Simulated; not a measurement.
# LuBi2O4Br, PBEsol: a self-consistent calculation at fixed positions

Program: an electronic-structure code (development build), plane waves with its own PAW datasets. The cell is a slab in vacuum. It was generated, and needn't be a real material.

## Input

Lengths are in Å, energies in eV and positions fractional. Keys for the starting density, mixing and convergence are left out.

```yaml
crystal:
  lattice:
    - [9.27229, 0.0, 0.0]
    - [-0.021193, -3.797839, 0.0]
    - [0.0, 0.0, 19.02830492]
  atoms:
    - { symbol: Lu, position: [0.998347, 0.963968, 0.44772898] }
    - { symbol: Bi, position: [0.699087, 0.44721, 0.53646877] }
    - { symbol: Bi, position: [0.254706, 0.572862, 0.55004154] }
    - { symbol: O, position: [0.842816, 0.985802, 0.54604806] }
    - { symbol: O, position: [0.84852, 0.426646, 0.46094803] }
    - { symbol: O, position: [0.158419, 0.983787, 0.55329705] }
    - { symbol: O, position: [0.159916, 0.444079, 0.44670295] }
    - { symbol: Br, position: [0.502672, 0.995621, 0.45027992] }
kpoints:
  mp_grid: { grid: [2, 5, 1], shift: [0.0, 0.0, 0.0] }
magnetization:
  spin_polarized: false
scf:
  occupations: { method: gaussian, width: 0.0743 }
hamiltonian:
  pseudopotentials: { kind: paw }
  xc: pbesol
efield:
  axis: 3
  dipole_correction: true
basis:
  ecutwfc: 420
```

## Result

- Free energy: -44075.2043 eV per cell, -5509.4005 eV per atom (its zero depends on the PAW datasets)
- Energy extrapolated to zero smearing: -44075.2043 eV per cell
- Valence electrons: 86
- k-points at the start of the run: 6
- Spin: not polarised

Electrons near each atom are the smooth valence density's integral over a sphere (radii in Å: Lu 1.40, Bi 1.40, O 0.95, Br 1.40). The spheres may overlap, only waves up to 11 Å⁻¹ are summed, and the values aren't ionic charges.

| Atom | Electrons |
|---|---|
| Lu 1 | 22.74 |
| Bi 2 | 12.83 |
| Bi 3 | 13.17 |
| O 4 | 5.55 |
| O 5 | 5.68 |
| O 6 | 5.78 |
| O 7 | 5.56 |
| Br 8 | 6.00 |

Long-wave Fourier components of the smooth valence density, as its integral over the cell times exp(-iG·r), in electrons:

| h k l | d, Å | Re | Im |
|---|---|---|---|
| 0 0 1 | 19.028 | -81.0 | -1.96 |
| 0 0 2 | 9.514 | 67.1 | 3.64 |
| 1 0 0 | 9.272 | 25.4 | -0.47 |
| 1 0 1 | 8.335 | -22.9 | -6.37 |
| 1 0 -1 | 8.335 | -25.0 | 6.29 |
| 1 0 2 | 6.640 | 18.0 | 13.3 |
| 1 0 -2 | 6.640 | 21.5 | -10.5 |
| 0 0 3 | 6.343 | -47.1 | -4.76 |
| 1 0 3 | 5.235 | -11.3 | -19.2 |
| 1 0 -3 | 5.235 | -15.4 | 12.7 |
| 0 0 4 | 4.757 | 24.8 | 5.14 |
| 2 0 0 | 4.636 | -2.67 | -5.24 |
| 2 0 1 | 4.504 | 3.83 | -8.44 |
| 2 0 -1 | 4.504 | 1.61 | 18.2 |

This state isn't known to be the ground state.
